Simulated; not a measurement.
# Ni4B4Y3C3F, r2SCAN: a self-consistent calculation at fixed positions

Program: an electronic-structure code (development build), plane waves with its own PAW datasets. The cell is a crystal's, with a point defect. It was generated, and needn't be a real material.

## Input

Lengths are in Å, energies in eV and positions fractional. Keys for the starting density, mixing and convergence are left out.

```yaml
crystal:
  lattice:
    - [-0.021379, 3.601174, -0.020196]
    - [3.625651, -0.021379, -0.008915]
    - [1.834254, 1.862657, -12.932169]
  atoms:
    - { symbol: Ni, position: [0.097076, 0.598514, 0.804163] }
    - { symbol: Ni, position: [0.584953, 0.086896, 0.798192] }
    - { symbol: Ni, position: [0.905794, 0.415037, 0.199258] }
    - { symbol: Ni, position: [0.385336, 0.91687, 0.199968] }
    - { symbol: B, position: [0.135393, 0.157765, 0.705587] }
    - { symbol: B, position: [0.856287, 0.836555, 0.29797] }
    - { symbol: B, position: [0.549958, 0.553275, 0.886334] }
    - { symbol: B, position: [0.468462, 0.446427, 0.114327] }
    - { symbol: "Y", position: [0.017111, 0.018404, 0.999542] }
    - { symbol: C, position: [0.185049, 0.196907, 0.595037] }
    - { symbol: C, position: [0.783472, 0.824684, 0.409739] }
    - { symbol: C, position: [0.494997, 0.47732, 0.999441] }
    - { symbol: "Y", position: [0.283924, 0.291856, 0.406137] }
    - { symbol: "Y", position: [0.692554, 0.707414, 0.601229] }
    - { symbol: F, position: [0.467487, 0.433074, 0.213025] }
kpoints:
  mp_grid: { grid: [5, 5, 2], shift: [0.0, 0.5, 0.5] }
magnetization:
  spin_polarized: false
scf:
  occupations: { method: fermi_dirac }
  lower_state_search: "off"
hamiltonian:
  pseudopotentials: { kind: paw }
  xc: r2scan
total_charge: 1
basis:
  ecutwfc: 500
```

## Result

- Free energy: -37163.0580 eV per cell, -2477.5372 eV per atom (its zero depends on the PAW datasets)
- Energy extrapolated to zero smearing: -37162.9821 eV per cell
- Valence electrons: 135
- k-points at the start of the run: 25
- Spin: not polarised

Electrons near each atom are the smooth valence density's integral over a sphere (radii in Å: Ni 1.38, B 1.15, Y 1.40, C 1.06, F 0.96). The spheres may overlap, only waves up to 11 Å⁻¹ are summed, and the values aren't ionic charges.

| Atom | Electrons |
|---|---|
| Ni 1 | 17.97 |
| Ni 2 | 17.96 |
| Ni 3 | 19.49 |
| Ni 4 | 18.72 |
| B 5 | 3.34 |
| B 6 | 3.31 |
| B 7 | 3.35 |
| B 8 | 4.81 |
| Y 9 | 8.93 |
| C 10 | 4.01 |
| C 11 | 3.99 |
| C 12 | 4.23 |
| Y 13 | 8.95 |
| Y 14 | 8.92 |
| F 15 | 7.36 |

Long-wave Fourier components of the smooth valence density, as its integral over the cell times exp(-iG·r), in electrons:

| h k l | d, Å | Re | Im |
|---|---|---|---|
| 0 0 1 | 12.917 | 17.2 | -6.15 |
| 0 0 2 | 6.458 | -41.7 | -2.82 |
| 0 0 3 | 4.306 | -38.5 | 4.65 |
| 0 1 1 | 3.593 | -5.27 | 4.35 |
| 0 1 0 | 3.588 | -3.35 | -2.79 |
| 1 0 1 | 3.572 | -2.57 | 1.51 |
| 1 0 0 | 3.561 | -4.33 | -4.22 |
| 0 1 2 | 3.347 | 5.85 | 2.41 |
| 1 0 2 | 3.336 | 8.80 | 3.87 |
| 0 1 -1 | 3.335 | 4.61 | -6.06 |
| 1 0 -1 | 3.309 | 4.49 | -4.89 |
| 0 0 4 | 3.229 | 13.7 | 5.24 |
| 0 1 3 | 2.975 | 2.04 | -5.23 |
| 1 0 3 | 2.970 | 1.88 | 0.52 |

This state isn't known to be the ground state.
